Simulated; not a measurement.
# Bi7TlSe4, r2SCAN: a self-consistent calculation at fixed positions

Program: an electronic-structure code (development build), plane waves with its own PAW datasets. The cell is a crystal's, with a point defect. It was generated, and needn't be a real material.

## Input

Lengths are in Å, energies in eV and positions fractional. Keys for the starting density, mixing and convergence are left out.

```yaml
crystal:
  lattice:
    - [-6.011518, -0.005024, 0.058233]
    - [2.907341, -0.038541, 10.043627]
    - [3.010254, 5.35325, -0.050847]
  atoms:
    - { symbol: Bi, position: [0.066653, 0.117653, 0.248608] }
    - { symbol: Bi, position: [0.173552, 0.397675, 0.246525] }
    - { symbol: Bi, position: [0.938731, 0.893402, 0.741596] }
    - { symbol: Bi, position: [0.784763, 0.600454, 0.737597] }
    - { symbol: Bi, position: [0.482826, 0.252318, 0.925927] }
    - { symbol: Tl, position: [0.792437, 0.275399, 0.574615] }
    - { symbol: Bi, position: [0.518452, 0.736706, 0.105485] }
    - { symbol: Bi, position: [0.228157, 0.760487, 0.40937] }
    - { symbol: Se, position: [0.509452, 0.005718, 0.245529] }
    - { symbol: Se, position: [0.759981, 0.504037, 0.240813] }
    - { symbol: Se, position: [0.497406, 0.01542, 0.771912] }
    - { symbol: Se, position: [0.266271, 0.491548, 0.799459] }
kpoints:
  mp_grid: { grid: [4, 2, 4], shift: [0.5, 0.0, 0.5] }
magnetization:
  spin_polarized: false
scf:
  occupations: { method: fermi_dirac }
  lower_state_search: "off"
hamiltonian:
  pseudopotentials: { kind: paw }
  xc: r2scan
basis:
  ecutwfc: 500
```

## Result

- Free energy: -120244.8236 eV per cell, -10020.4020 eV per atom (its zero depends on the PAW datasets)
- Energy extrapolated to zero smearing: -120244.6908 eV per cell
- Valence electrons: 182
- k-points at the start of the run: 16
- Spin: not polarised

Electrons near each atom are the smooth valence density's integral over a sphere (radii in Å: Bi 1.40, Tl 1.40, Se 1.40). The spheres may overlap, only waves up to 11 Å⁻¹ are summed, and the values aren't ionic charges.

| Atom | Electrons |
|---|---|
| Bi 1 | 12.78 |
| Bi 2 | 12.80 |
| Bi 3 | 12.73 |
| Bi 4 | 12.73 |
| Bi 5 | 12.75 |
| Tl 6 | 11.28 |
| Bi 7 | 12.71 |
| Bi 8 | 12.70 |
| Se 9 | 14.94 |
| Se 10 | 15.01 |
| Se 11 | 14.94 |
| Se 12 | 15.00 |

Long-wave Fourier components of the smooth valence density, as its integral over the cell times exp(-iG·r), in electrons:

| h k l | d, Å | Re | Im |
|---|---|---|---|
| 0 1 0 | 10.071 | -3.61 | -1.44 |
| 0 0 1 | 5.351 | 6.87 | -4.50 |
| 1 0 -1 | 5.101 | -14.1 | -1.31 |
| 1 0 0 | 5.085 | -17.5 | -0.30 |
| 1 -1 0 | 5.053 | -14.8 | -1.54 |
| 1 -1 -1 | 5.049 | 4.63 | -2.26 |
| 0 2 0 | 5.035 | 21.0 | 0.06 |
| 0 1 -1 | 4.741 | 1.02 | -3.78 |
| 0 1 1 | 4.709 | -6.33 | -3.17 |
| 1 1 -1 | 4.176 | 22.0 | 4.93 |
| 1 1 0 | 4.156 | -16.7 | -3.57 |
| 1 -2 0 | 4.104 | -15.4 | -4.52 |
| 1 -2 -1 | 4.091 | -23.2 | -2.14 |
| 0 2 -1 | 3.682 | 7.80 | -7.59 |

This state isn't known to be the ground state.
